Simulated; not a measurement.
# Ba2Hg2Ge2S8, a composed functional: a self-consistent calculation at fixed positions

Program: an electronic-structure code (development build), plane waves with its own PAW datasets. The cell is a known structure type with other elements put in, then strained and with its atoms displaced. It was generated, and needn't be a real material.

## Input

Lengths are in Å, energies in eV and positions fractional. Keys for the starting density, mixing and convergence are left out.

```yaml
crystal:
  lattice:
    - [-10.579236, 0.075194, 0.353014]
    - [-0.067978, -5.377249, 3.223885]
    - [-0.141689, 5.329066, 3.14436]
  atoms:
    - { symbol: Ba, position: [0.997651, 0.969138, 0.974011] }
    - { symbol: Ba, position: [0.4957, 0.01309, 0.980523] }
    - { symbol: Hg, position: [0.729176, 0.611335, 0.307894] }
    - { symbol: Hg, position: [0.274567, 0.251853, 0.589221] }
    - { symbol: Ge, position: [0.758461, 0.27066, 0.691294] }
    - { symbol: Ge, position: [0.263094, 0.693143, 0.247294] }
    - { symbol: S, position: [0.439512, 0.955097, 0.487059] }
    - { symbol: S, position: [0.598451, 0.48656, 0.942779] }
    - { symbol: S, position: [0.100575, 0.910609, 0.468971] }
    - { symbol: S, position: [0.927191, 0.476838, 0.926084] }
    - { symbol: S, position: [0.744532, 0.890548, 0.685181] }
    - { symbol: S, position: [0.232978, 0.671176, 0.859631] }
    - { symbol: S, position: [0.772815, 0.224264, 0.35158] }
    - { symbol: S, position: [0.258654, 0.29503, 0.178883] }
kpoints:
  mp_grid: { grid: [2, 3, 4], shift: [0.5, 0.0, 0.5] }
magnetization:
  spin_polarized: false
scf:
  occupations: { method: fermi_dirac }
  lower_state_search: "off"
hamiltonian:
  pseudopotentials: { kind: paw }
  xc: { exchange: r2scan, correlation: pbesol }
basis:
  ecutwfc: 500
```

## Result

- Free energy: -55531.0232 eV per cell, -3966.5017 eV per atom (its zero depends on the PAW datasets)
- Energy extrapolated to zero smearing: -55531.0231 eV per cell
- Valence electrons: 136
- k-points at the start of the run: 12
- Spin: not polarised

Electrons near each atom are the smooth valence density's integral over a sphere (radii in Å: Ba 1.40, Hg 1.40, Ge 1.40, S 1.32). The spheres may overlap, only waves up to 11 Å⁻¹ are summed, and the values aren't ionic charges.

| Atom | Electrons |
|---|---|
| Ba 1 | 7.35 |
| Ba 2 | 7.38 |
| Hg 3 | 18.77 |
| Hg 4 | 18.71 |
| Ge 5 | 13.51 |
| Ge 6 | 13.02 |
| S 7 | 5.38 |
| S 8 | 5.46 |
| S 9 | 5.44 |
| S 10 | 5.31 |
| S 11 | 5.64 |
| S 12 | 5.42 |
| S 13 | 5.68 |
| S 14 | 5.37 |

Long-wave Fourier components of the smooth valence density, as its integral over the cell times exp(-iG·r), in electrons:

| h k l | d, Å | Re | Im |
|---|---|---|---|
| 1 0 0 | 10.561 | -5.04 | 0.30 |
| 0 1 0 | 5.504 | -5.50 | -5.30 |
| 0 0 1 | 5.429 | -11.4 | -3.23 |
| 0 1 -1 | 5.352 | -31.2 | -0.74 |
| 2 0 0 | 5.280 | -51.9 | 3.16 |
| 1 1 0 | 4.984 | -0.53 | -8.91 |
| 1 0 1 | 4.959 | 1.02 | 5.32 |
| 1 -1 1 | 4.803 | -15.8 | -0.21 |
| 1 -1 0 | 4.784 | 1.02 | -12.3 |
| 1 1 -1 | 4.746 | 22.1 | 5.65 |
| 1 0 -1 | 4.707 | 5.49 | 0.23 |
| 2 0 1 | 3.913 | 26.0 | 5.99 |
| 2 1 0 | 3.909 | 35.7 | 11.3 |
| 2 -1 1 | 3.787 | 34.4 | -0.47 |

This state isn't known to be the ground state.
